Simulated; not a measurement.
# Mn2O6Ba2, PBEsol +U: a self-consistent calculation at fixed positions

Program: an electronic-structure code (development build), plane waves with its own PAW datasets. The cell is a known structure type with other elements put in, at an estimated volume. It was generated, and needn't be a real material.

## Input

Lengths are in Å, energies in eV and positions fractional. Keys for the starting density, mixing and convergence are left out.

```yaml
crystal:
  lattice:
    - [3.73313366, 0.0, 0.0]
    - [0.0, 3.73313366, 0.0]
    - [0.0, 0.0, 7.46626732]
  atoms:
    - { symbol: Mn, position: [0.0, 0.0, 0.0], spin: 3.0 }
    - { symbol: Mn, position: [0.0, 0.0, 0.5], spin: -3.0 }
    - { symbol: O, position: [0.5, 0.0, 0.0] }
    - { symbol: O, position: [0.5, 0.0, 0.5] }
    - { symbol: O, position: [0.0, 0.5, 0.0] }
    - { symbol: O, position: [0.0, 0.5, 0.5] }
    - { symbol: O, position: [0.0, 0.0, 0.25] }
    - { symbol: O, position: [0.0, 0.0, 0.75] }
    - { symbol: Ba, position: [0.5, 0.5, 0.25] }
    - { symbol: Ba, position: [0.5, 0.5, 0.75] }
kpoints:
  mp_grid: { grid: [5, 5, 3], shift: [0.0, 0.0, 0.5] }
magnetization:
  spin_polarized: true
scf:
  occupations: { method: fermi_dirac }
hamiltonian:
  pseudopotentials: { kind: paw }
  xc: pbesol
  hubbard:
    projectors: all-electron-ortho-atomic
    sites: [{ species: Mn, l: d, u_eff: 2.15 }]
basis:
  ecutwfc: 420
```

## Result

- Free energy: -22830.8512 eV per cell, -2283.0851 eV per atom (its zero depends on the PAW datasets)
- Energy extrapolated to zero smearing: -22830.8285 eV per cell
- Valence electrons: 86
- k-points at the start of the run: 12
- Spin: collinear
- Total spin moment of the cell: about 0.0 μB

Electrons near each atom are the smooth valence density's integral over a sphere (radii in Å: Mn 1.40, O 0.95, Ba 1.40). The spheres may overlap, only waves up to 11 Å⁻¹ are summed, and the values aren't ionic charges. The spin moments are the program's own, from other spheres that don't overlap.

| Atom | Electrons | Spin moment, μB |
|---|---|---|
| Mn 1 | 16.26 | 2.31 |
| Mn 2 | 16.26 | -2.31 |
| O 3 | 5.77 | 0.08 |
| O 4 | 5.77 | -0.08 |
| O 5 | 5.77 | 0.08 |
| O 6 | 5.77 | -0.08 |
| O 7 | 5.77 | 0.00 |
| O 8 | 5.77 | 0.00 |
| Ba 9 | 7.64 | 0.00 |
| Ba 10 | 7.64 | 0.00 |

Long-wave Fourier components of the smooth valence density, as its integral over the cell times exp(-iG·r), in electrons:

| h k l | d, Å | Re | Im |
|---|---|---|---|
| 0 0 2 | 3.733 | 22.9 | 0.00 |
| 0 1 0 | 3.733 | 22.9 | 0.00 |
| 1 0 0 | 3.733 | 22.9 | 0.00 |
| 0 1 2 | 2.640 | 15.8 | 0.00 |
| 0 1 -2 | 2.640 | 15.8 | 0.00 |
| 1 0 2 | 2.640 | 15.8 | 0.00 |
| 1 0 -2 | 2.640 | 15.8 | 0.00 |
| 1 1 0 | 2.640 | 15.8 | 0.00 |
| 1 -1 0 | 2.640 | 15.8 | 0.00 |
| 1 1 2 | 2.155 | -6.82 | 0.00 |
| 1 1 -2 | 2.155 | -6.82 | 0.00 |
| 1 -1 2 | 2.155 | -6.82 | 0.00 |
| 1 -1 -2 | 2.155 | -6.82 | 0.00 |
| 0 0 4 | 1.867 | 31.3 | 0.00 |

This state isn't known to be the ground state.
